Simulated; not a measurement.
# Cd3Ta, PBEsol: a self-consistent calculation at fixed positions

Program: an electronic-structure code (development build), plane waves with its own PAW datasets. The cell is a known structure type with other elements put in, at an estimated volume. It was generated, and needn't be a real material.

## Input

Lengths are in Å, energies in eV and positions fractional. Keys for the starting density, mixing and convergence are left out.

```yaml
crystal:
  lattice:
    - [4.354552, 0.0, 0.0]
    - [0.0, 4.354552, 0.0]
    - [0.0, 0.0, 4.247934]
  atoms:
    - { symbol: Cd, position: [0.0, 0.5, 0.5] }
    - { symbol: Cd, position: [0.5, 0.0, 0.5] }
    - { symbol: Cd, position: [0.5, 0.5, 0.0] }
    - { symbol: Ta, position: [0.0, 0.0, 0.0] }
kpoints:
  mp_grid: { grid: [4, 4, 4], shift: [0.5, 0.5, 0.0] }
magnetization:
  spin_polarized: false
scf:
  occupations: { method: fermi_dirac }
  lower_state_search: "off"
hamiltonian:
  pseudopotentials: { kind: paw }
  xc: pbesol
basis:
  ecutwfc: 420
```

## Result

- Free energy: -34357.6221 eV per cell, -8589.4055 eV per atom (its zero depends on the PAW datasets)
- Energy extrapolated to zero smearing: -34357.5858 eV per cell
- Valence electrons: 73
- k-points at the start of the run: 9
- Spin: not polarised

Electrons near each atom are the smooth valence density's integral over a sphere (radii in Å: Cd 1.40, Ta 1.40). The spheres may overlap, only waves up to 11 Å⁻¹ are summed, and the values aren't ionic charges.

| Atom | Electrons |
|---|---|
| Cd 1 | 18.88 |
| Cd 2 | 18.88 |
| Cd 3 | 18.86 |
| Ta 4 | 10.89 |

Long-wave Fourier components of the smooth valence density, as its integral over the cell times exp(-iG·r), in electrons:

| h k l | d, Å | Re | Im |
|---|---|---|---|
| 0 1 0 | 4.355 | -7.15 | 0.00 |
| 1 0 0 | 4.355 | -7.15 | 0.00 |
| 0 0 1 | 4.248 | -7.17 | 0.00 |
| 1 1 0 | 3.079 | -7.07 | 0.00 |
| 1 -1 0 | 3.079 | -7.07 | 0.00 |
| 0 1 1 | 3.041 | -7.05 | 0.00 |
| 0 1 -1 | 3.041 | -7.05 | 0.00 |
| 1 0 1 | 3.041 | -7.05 | 0.00 |
| 1 0 -1 | 3.041 | -7.05 | 0.00 |
| 1 1 1 | 2.493 | 39.9 | 0.00 |
| 1 1 -1 | 2.493 | 39.9 | 0.00 |
| 1 -1 1 | 2.493 | 39.9 | 0.00 |
| 1 -1 -1 | 2.493 | 39.9 | 0.00 |
| 0 2 0 | 2.177 | 34.5 | 0.00 |

This state isn't known to be the ground state.
